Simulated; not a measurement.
# Mn2Cl6Cs2, r2SCAN: a self-consistent calculation at fixed positions

Program: an electronic-structure code (development build), plane waves with its own PAW datasets. The cell is a known structure type with other elements put in, at an estimated volume. It was generated, and needn't be a real material.

## Input

Lengths are in Å, energies in eV and positions fractional. Keys for the starting density, mixing and convergence are left out.

```yaml
crystal:
  lattice:
    - [3.676543, 6.367959, 0.0]
    - [-3.676543, 6.367959, 0.0]
    - [0.0, 0.0, 6.292304]
  atoms:
    - { symbol: Mn, position: [0.0, 0.0, 0.0] }
    - { symbol: Mn, position: [0.0, 0.0, 0.5] }
    - { symbol: Cl, position: [0.153, 0.153, 0.25] }
    - { symbol: Cl, position: [0.847, 0.306, 0.75] }
    - { symbol: Cl, position: [0.694, 0.153, 0.25] }
    - { symbol: Cl, position: [0.847, 0.847, 0.75] }
    - { symbol: Cl, position: [0.153, 0.694, 0.25] }
    - { symbol: Cl, position: [0.306, 0.847, 0.75] }
    - { symbol: Cs, position: [0.3333, 0.3334, 0.75] }
    - { symbol: Cs, position: [0.6666, 0.6667, 0.25] }
kpoints:
  mp_grid: { grid: [3, 3, 3], shift: [0.0, 0.0, 0.0] }
magnetization:
  spin_polarized: false
scf:
  occupations: { method: fermi_dirac }
  lower_state_search: "off"
hamiltonian:
  pseudopotentials: { kind: paw }
  xc: r2scan
basis:
  ecutwfc: 500
```

## Result

- Free energy: -25693.7537 eV per cell, -2569.3754 eV per atom (its zero depends on the PAW datasets)
- Energy extrapolated to zero smearing: -25693.5882 eV per cell
- Valence electrons: 90
- k-points at the start of the run: 8
- Spin: not polarised

Electrons near each atom are the smooth valence density's integral over a sphere (radii in Å: Mn 1.40, Cl 1.28, Cs 1.40). The spheres may overlap, only waves up to 11 Å⁻¹ are summed, and the values aren't ionic charges.

| Atom | Electrons |
|---|---|
| Mn 1 | 14.11 |
| Mn 2 | 14.11 |
| Cl 3 | 6.22 |
| Cl 4 | 6.22 |
| Cl 5 | 6.22 |
| Cl 6 | 6.22 |
| Cl 7 | 6.22 |
| Cl 8 | 6.22 |
| Cs 9 | 6.66 |
| Cs 10 | 6.66 |

Long-wave Fourier components of the smooth valence density, as the integral over the cell of the density times exp(-iG·r), in electrons:

| h k l | d, Å | Re | Im |
|---|---|---|---|
| 0 1 0 | 6.368 | 30.1 | 0.00 |
| 1 0 0 | 6.368 | 30.1 | 0.00 |
| 1 1 0 | 6.368 | 30.1 | 0.00 |
| 0 1 1 | 4.476 | 1.79 | 0.00 |
| 0 1 -1 | 4.476 | -1.79 | 0.00 |
| 1 0 1 | 4.476 | 1.79 | 0.00 |
| 1 0 -1 | 4.476 | -1.79 | 0.00 |
| 1 1 1 | 4.476 | -1.79 | 0.00 |
| 1 1 -1 | 4.476 | 1.79 | 0.00 |
| 1 -1 0 | 3.676 | 22.8 | 0.01 |
| 1 2 0 | 3.676 | 22.8 | 0.00 |
| 2 1 0 | 3.676 | 22.8 | 0.00 |
| 0 2 0 | 3.184 | 6.97 | 0.00 |
| 2 0 0 | 3.184 | 6.97 | 0.00 |

This state isn't known to be the ground state. Spin polarisation was switched off, and a magnetic state may lie much lower.
